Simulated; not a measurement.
# Sn2Al2Pr3, PBE: a self-consistent calculation at fixed positions

Program: an electronic-structure code (development build), plane waves with its own PAW datasets. The cell is a known structure type with other elements put in, then strained and with its atoms displaced. It was generated, and needn't be a real material.

## Input

Lengths are in Å, energies in eV and positions fractional. Keys for the starting density, mixing and convergence are left out.

```yaml
crystal:
  lattice:
    - [0.127246, 0.002718, 5.062337]
    - [4.076467, 0.099934, 0.114917]
    - [2.196133, 9.790878, -2.468269]
  atoms:
    - { symbol: Sn, position: [0.351754, 0.646373, 0.714689] }
    - { symbol: Sn, position: [0.649666, 0.351899, 0.287856] }
    - { symbol: Al, position: [0.437456, 0.049112, 0.871749] }
    - { symbol: Al, position: [0.559699, 0.938603, 0.131805] }
    - { symbol: Pr, position: [0.003655, 0.487876, 0.994867], spin: 2.0 }
    - { symbol: Pr, position: [0.172709, 0.820023, 0.363222], spin: 2.0 }
    - { symbol: Pr, position: [0.810898, 0.182567, 0.635857], spin: 2.0 }
kpoints:
  mp_grid: { grid: [4, 5, 2], shift: [0.5, 0.0, 0.0] }
magnetization:
  spin_polarized: true
scf:
  occupations: { method: fermi_dirac }
hamiltonian:
  pseudopotentials: { kind: paw }
  xc: pbe
basis:
  ecutwfc: 420
```

## Result

- Free energy: -33930.3324 eV per cell, -4847.1903 eV per atom (its zero depends on the PAW datasets)
- Energy extrapolated to zero smearing: -33930.0421 eV per cell
- Valence electrons: 73
- k-points at the start of the run: 20
- Spin: collinear
- Total spin moment of the cell: about 8.1 μB

Electrons near each atom are the smooth valence density's integral over a sphere (radii in Å: Sn 1.40, Al 1.40, Pr 1.40). The spheres may overlap, only waves up to 11 Å⁻¹ are summed, and the values aren't ionic charges. The spin moments are the program's own, from other spheres that don't overlap.

| Atom | Electrons | Spin moment, μB |
|---|---|---|
| Sn 1 | 12.49 | -0.02 |
| Sn 2 | 12.49 | -0.02 |
| Al 3 | 2.23 | 0.00 |
| Al 4 | 2.23 | 0.00 |
| Pr 5 | 10.36 | 2.33 |
| Pr 6 | 10.41 | 2.37 |
| Pr 7 | 10.41 | 2.38 |

Long-wave Fourier components of the smooth valence density, as its integral over the cell times exp(-iG·r), in electrons:

| h k l | d, Å | Re | Im |
|---|---|---|---|
| 0 0 1 | 9.734 | -6.09 | 0.35 |
| 1 0 -1 | 4.895 | -0.98 | -0.26 |
| 1 0 0 | 4.893 | 0.42 | 0.22 |
| 0 0 2 | 4.867 | -13.8 | 0.90 |
| 0 1 1 | 4.021 | -12.0 | -0.78 |
| 1 0 -2 | 3.990 | 10.1 | -1.20 |
| 1 0 1 | 3.987 | 10.5 | -0.98 |
| 0 1 0 | 3.946 | -10.9 | -0.62 |
| 0 1 2 | 3.523 | -2.63 | -1.10 |
| 0 1 -1 | 3.376 | -1.82 | 0.11 |
| 1 1 0 | 3.256 | 22.4 | 0.17 |
| 0 0 3 | 3.245 | 26.8 | 0.47 |
| 1 1 1 | 3.123 | -18.5 | -0.87 |
| 1 -1 -1 | 3.091 | 21.5 | 1.41 |

This state isn't known to be the ground state. An open f shell has many self-consistent states, and a run often ends in a higher one.
